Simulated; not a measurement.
# B2O6Li2Ti2, PBE +U: a self-consistent calculation at fixed positions

Program: an electronic-structure code (development build), plane waves with its own PAW datasets. The cell is a known structure type with other elements put in, at an estimated volume. It was generated, and needn't be a real material.

## Input

Lengths are in Å, energies in eV and positions fractional. Keys for the starting density, mixing and convergence are left out.

```yaml
crystal:
  lattice:
    - [1.87646425, 3.80976752, 2.48012721]
    - [5.77452005, 0.0, 0.0]
    - [-0.03117522, 0.12252263, -4.96025443]
  atoms:
    - { symbol: B, position: [0.1958, 0.734, 0.9317] }
    - { symbol: B, position: [0.8042, 0.266, 0.0683] }
    - { symbol: O, position: [0.3716, 0.8183, 0.8583] }
    - { symbol: O, position: [0.6284, 0.1817, 0.1417] }
    - { symbol: O, position: [0.2702, 0.6993, 0.2222] }
    - { symbol: O, position: [0.7298, 0.3007, 0.7778] }
    - { symbol: Li, position: [0.434, 0.334, 0.367] }
    - { symbol: Li, position: [0.566, 0.666, 0.633] }
    - { symbol: Ti, position: [0.15638, 0.23398, 0.74216] }
    - { symbol: Ti, position: [0.84362, 0.76602, 0.25784] }
    - { symbol: O, position: [0.0426, 0.322, 0.287] }
    - { symbol: O, position: [0.9574, 0.678, 0.713] }
  symmetry: { detect: false, time_reversal: true }
kpoints:
  mp_grid: { grid: [5, 4, 4], shift: [0.5, 0.5, 0.5] }
magnetization:
  spin_polarized: true
scf:
  occupations: { method: methfessel_paxton, width: 0.0104 }
  lower_state_search: "off"
hamiltonian:
  pseudopotentials: { kind: paw }
  xc: pbe
  hubbard:
    projectors: all-electron-ortho-atomic
    sites: [{ species: Ti, l: d, u_eff: 2.49 }]
total_charge: -1
basis:
  ecutwfc: 420
```

## Result

- Free energy: -9120.5769 eV per cell, -760.0481 eV per atom (its zero depends on the PAW datasets)
- Energy extrapolated to zero smearing: -9120.5769 eV per cell
- Valence electrons: 73
- k-points at the start of the run: 40
- Spin: collinear
- Total spin moment of the cell: about 0.0 μB

Electrons near each atom are the smooth valence density's integral over a sphere (radii in Å: B 1.15, O 0.95, Li 1.40, Ti 1.40). The spheres may overlap, only waves up to 11 Å⁻¹ are summed, and the values aren't ionic charges. The spin moments are the program's own, from other spheres that don't overlap.

| Atom | Electrons | Spin moment, μB |
|---|---|---|
| B 1 | 6.40 | -0.01 |
| B 2 | 6.40 | 0.01 |
| O 3 | 6.03 | 0.01 |
| O 4 | 6.03 | -0.01 |
| O 5 | 6.05 | 0.00 |
| O 6 | 6.05 | 0.00 |
| Li 7 | 4.82 | 0.00 |
| Li 8 | 4.82 | 0.00 |
| Ti 9 | 11.35 | 1.44 |
| Ti 10 | 11.35 | -1.44 |
| O 11 | 6.04 | 0.00 |
| O 12 | 6.04 | 0.00 |

Long-wave Fourier components of the smooth valence density, as its integral over the cell times exp(-iG·r), in electrons:

| h k l | d, Å | Re | Im |
|---|---|---|---|
| 0 1 0 | 5.204 | -4.63 | 0.00 |
| 0 0 1 | 4.224 | 5.37 | 0.00 |
| 1 0 -1 | 4.130 | -11.8 | 0.00 |
| 1 1 0 | 4.060 | -2.94 | 0.00 |
| 1 0 0 | 3.870 | 8.46 | 0.00 |
| 0 1 1 | 3.708 | 10.6 | 0.00 |
| 1 1 -1 | 3.707 | -6.77 | 0.00 |
| 0 1 -1 | 2.972 | -1.74 | 0.00 |
| 1 -1 -1 | 2.907 | -13.0 | 0.00 |
| 1 2 0 | 2.791 | -7.04 | 0.00 |
| 1 -1 0 | 2.610 | -4.02 | 0.00 |
| 0 2 0 | 2.602 | -33.6 | 0.00 |
| 1 1 1 | 2.495 | 17.8 | 0.00 |
| 1 2 -1 | 2.494 | -0.33 | 0.00 |

This state isn't known to be the ground state.
